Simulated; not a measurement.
# ErYb3, a composed functional: a self-consistent calculation at fixed positions

Program: an electronic-structure code (development build), plane waves with its own PAW datasets. The cell is a known structure type with other elements put in, then strained and with its atoms displaced. It was generated, and needn't be a real material.

## Input

Lengths are in Å, energies in eV and positions fractional. Keys for the starting density, mixing and convergence are left out.

```yaml
crystal:
  lattice:
    - [4.417188, -0.022583, 0.052999]
    - [-0.022583, 4.411511, 0.077085]
    - [0.052999, 0.077085, 4.426392]
  atoms:
    - { symbol: Er, position: [0.004986, 0.983943, 0.99246] }
    - { symbol: Yb, position: [0.967282, 0.480887, 0.480357] }
    - { symbol: Yb, position: [0.511246, 0.028241, 0.455573] }
    - { symbol: Yb, position: [0.508901, 0.490881, 0.969508] }
kpoints:
  mp_grid: { grid: [4, 4, 4], shift: [0.5, 0.0, 0.5] }
magnetization:
  spin_polarized: false
scf:
  occupations: { method: fermi_dirac }
  lower_state_search: "off"
hamiltonian:
  pseudopotentials: { kind: paw }
  xc: { exchange: slater, correlation: lda }
basis:
  ecutwfc: 420
```

## Result

- Free energy: -52542.8103 eV per cell, -13135.7026 eV per atom (its zero depends on the PAW datasets)
- Energy extrapolated to zero smearing: -52542.4796 eV per cell
- Valence electrons: 94
- k-points at the start of the run: 32
- Spin: not polarised

Electrons near each atom are the smooth valence density's integral over a sphere (radii in Å: Er 1.40, Yb 1.40). The spheres may overlap, only waves up to 11 Å⁻¹ are summed, and the values aren't ionic charges.

| Atom | Electrons |
|---|---|
| Er 1 | 20.39 |
| Yb 2 | 22.46 |
| Yb 3 | 22.46 |
| Yb 4 | 22.45 |

Long-wave Fourier components of the smooth valence density, as its integral over the cell times exp(-iG·r), in electrons:

| h k l | d, Å | Re | Im |
|---|---|---|---|
| 0 0 1 | 4.423 | -1.43 | -3.28 |
| 1 0 0 | 4.416 | -2.30 | 5.99 |
| 0 1 0 | 4.409 | -2.18 | -5.21 |
| 0 1 1 | 3.179 | -1.95 | 0.42 |
| 1 0 1 | 3.164 | -1.20 | -4.01 |
| 1 -1 0 | 3.137 | -1.98 | -7.10 |
| 1 1 0 | 3.103 | -0.51 | -0.19 |
| 1 0 -1 | 3.088 | -2.37 | -4.16 |
| 0 1 -1 | 3.070 | -0.05 | 10.3 |
| 1 1 1 | 2.592 | 55.9 | 11.3 |
| 1 -1 -1 | 2.568 | 56.2 | -9.85 |
| 1 -1 1 | 2.550 | 55.6 | 8.64 |
| 1 1 -1 | 2.492 | 53.5 | -6.82 |
| 0 0 2 | 2.212 | 47.3 | 16.1 |

This state isn't known to be the ground state.
